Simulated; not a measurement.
# N, r2SCAN: a self-consistent calculation at fixed positions

Program: an electronic-structure code (development build), plane waves with its own PAW datasets. The system is an isolated atom, molecule or cluster in a periodic box.

## Input

Lengths are in Å, energies in eV and positions fractional. Keys for the starting density, mixing and convergence are left out.

```yaml
crystal:
  lattice:
    - [11.388747, 0.0, 0.0]
    - [0.0, 10.485557, 0.0]
    - [0.0, 0.0, 9.73559]
  atoms:
    - { symbol: "N", position: [0.070745, 0.25637, 0.361088] }
kpoints:
  mp_grid: { grid: [1, 1, 1], shift: [0.0, 0.0, 0.0] }
magnetization:
  spin_polarized: false
scf:
  occupations: { method: fermi_dirac }
  lower_state_search: "off"
hamiltonian:
  pseudopotentials: { kind: paw }
  xc: r2scan
basis:
  ecutwfc: 500
```

## Result

- Free energy: -376.1283 eV per cell, -376.1283 eV per atom (its zero depends on the PAW datasets)
- Energy extrapolated to zero smearing: -375.9204 eV per cell
- Valence electrons: 5
- k-points at the start of the run: 1
- Spin: not polarised

Electrons near each atom are the smooth valence density's integral over a sphere (radii in Å: N 1.02). The spheres may overlap, only waves up to 11 Å⁻¹ are summed, and the values aren't ionic charges.

| Atom | Electrons |
|---|---|
| N 1 | 3.99 |

Long-wave Fourier components of the smooth valence density, as its integral over the cell times exp(-iG·r), in electrons:

| h k l | d, Å | Re | Im |
|---|---|---|---|
| 1 0 0 | 11.389 | 4.35 | -2.07 |
| 0 1 0 | 10.486 | -0.19 | -4.79 |
| 0 0 1 | 9.736 | -3.06 | -3.65 |
| 1 1 0 | 7.714 | -2.15 | -4.09 |
| 1 -1 0 | 7.714 | 1.82 | 4.25 |
| 1 0 1 | 7.400 | -4.18 | -1.91 |
| 1 0 -1 | 7.400 | -1.15 | 4.45 |
| 0 1 1 | 7.135 | -3.38 | 3.07 |
| 0 1 -1 | 7.135 | 3.61 | 2.79 |
| 1 1 1 | 6.046 | -1.67 | 4.08 |
| 1 1 -1 | 6.046 | 4.31 | 0.94 |
| 1 -1 1 | 6.046 | 1.99 | -3.93 |
| 1 -1 -1 | 6.046 | -4.22 | -1.28 |
| 2 0 0 | 5.694 | 2.74 | -3.37 |

This state isn't known to be the ground state.
